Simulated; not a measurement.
# K2Cl2As2, PBE0: a self-consistent calculation at fixed positions

Program: an electronic-structure code (development build), plane waves with its own PAW datasets. The cell is a known structure type with other elements put in, at an estimated volume. It was generated, and needn't be a real material.

## Input

Lengths are in Å, energies in eV and positions fractional. Keys for the starting density, mixing and convergence are left out.

```yaml
crystal:
  lattice:
    - [4.430622, 0.0, 0.0]
    - [-2.215311, 3.837033, 0.0]
    - [0.0, 0.0, 10.719381]
  atoms:
    - { symbol: K, position: [0.0, 0.0, 0.0] }
    - { symbol: K, position: [0.0, 0.0, 0.5] }
    - { symbol: Cl, position: [0.3333, 0.6667, 0.75] }
    - { symbol: Cl, position: [0.6666, 0.3333, 0.25] }
    - { symbol: As, position: [0.3333, 0.6667, 0.25] }
    - { symbol: As, position: [0.6666, 0.3333, 0.75] }
kpoints:
  mp_grid: { grid: [3, 3, 1], shift: [0, 0, 0] }
magnetization:
  spin_polarized: false
scf:
  occupations: { method: gaussian, width: 0.0152 }
hamiltonian:
  pseudopotentials: { kind: paw }
  xc: pbe0
basis:
  ecutwfc: 420
```

## Result

The hybrid ran on the mesh above. Its free energy and density were then corrected to a 5×5×2 mesh, by adding the change that a PBE run showed between the two meshes.

- Free energy: -14952.8046 eV per cell, -2492.1341 eV per atom (its zero depends on the PAW datasets)
- Valence electrons: 62
- k-points at the start of the run: 4
- Spin: not polarised

Electrons near each atom are the smooth valence density's integral over a sphere (radii in Å: K 1.40, Cl 1.28, As 1.40). The spheres may overlap, only waves up to 11 Å⁻¹ are summed, and the values aren't ionic charges.

| Atom | Electrons |
|---|---|
| K 1 | 7.80 |
| K 2 | 7.80 |
| Cl 3 | 6.23 |
| Cl 4 | 6.23 |
| As 5 | 13.78 |
| As 6 | 13.78 |

Long-wave Fourier components of the smooth valence density, as its integral over the cell times exp(-iG·r), in electrons:

| h k l | d, Å | Re | Im |
|---|---|---|---|
| 0 0 2 | 5.360 | -23.0 | 0.00 |
| 0 1 0 | 3.837 | -4.10 | 0.00 |
| 1 0 0 | 3.837 | -4.10 | -0.10 |
| 1 -1 0 | 3.837 | -4.10 | -0.10 |
| 0 1 1 | 3.613 | 12.0 | 0.00 |
| 0 1 -1 | 3.613 | -12.0 | 0.00 |
| 1 0 1 | 3.613 | -12.0 | -0.02 |
| 1 0 -1 | 3.613 | 12.0 | 0.02 |
| 1 -1 1 | 3.613 | 12.0 | 0.02 |
| 1 -1 -1 | 3.613 | -12.0 | -0.02 |
| 0 1 2 | 3.120 | 24.3 | 0.00 |
| 0 1 -2 | 3.120 | 24.3 | 0.00 |
| 1 0 2 | 3.120 | 24.3 | 0.09 |
| 1 0 -2 | 3.120 | 24.3 | 0.09 |

This state isn't known to be the ground state.
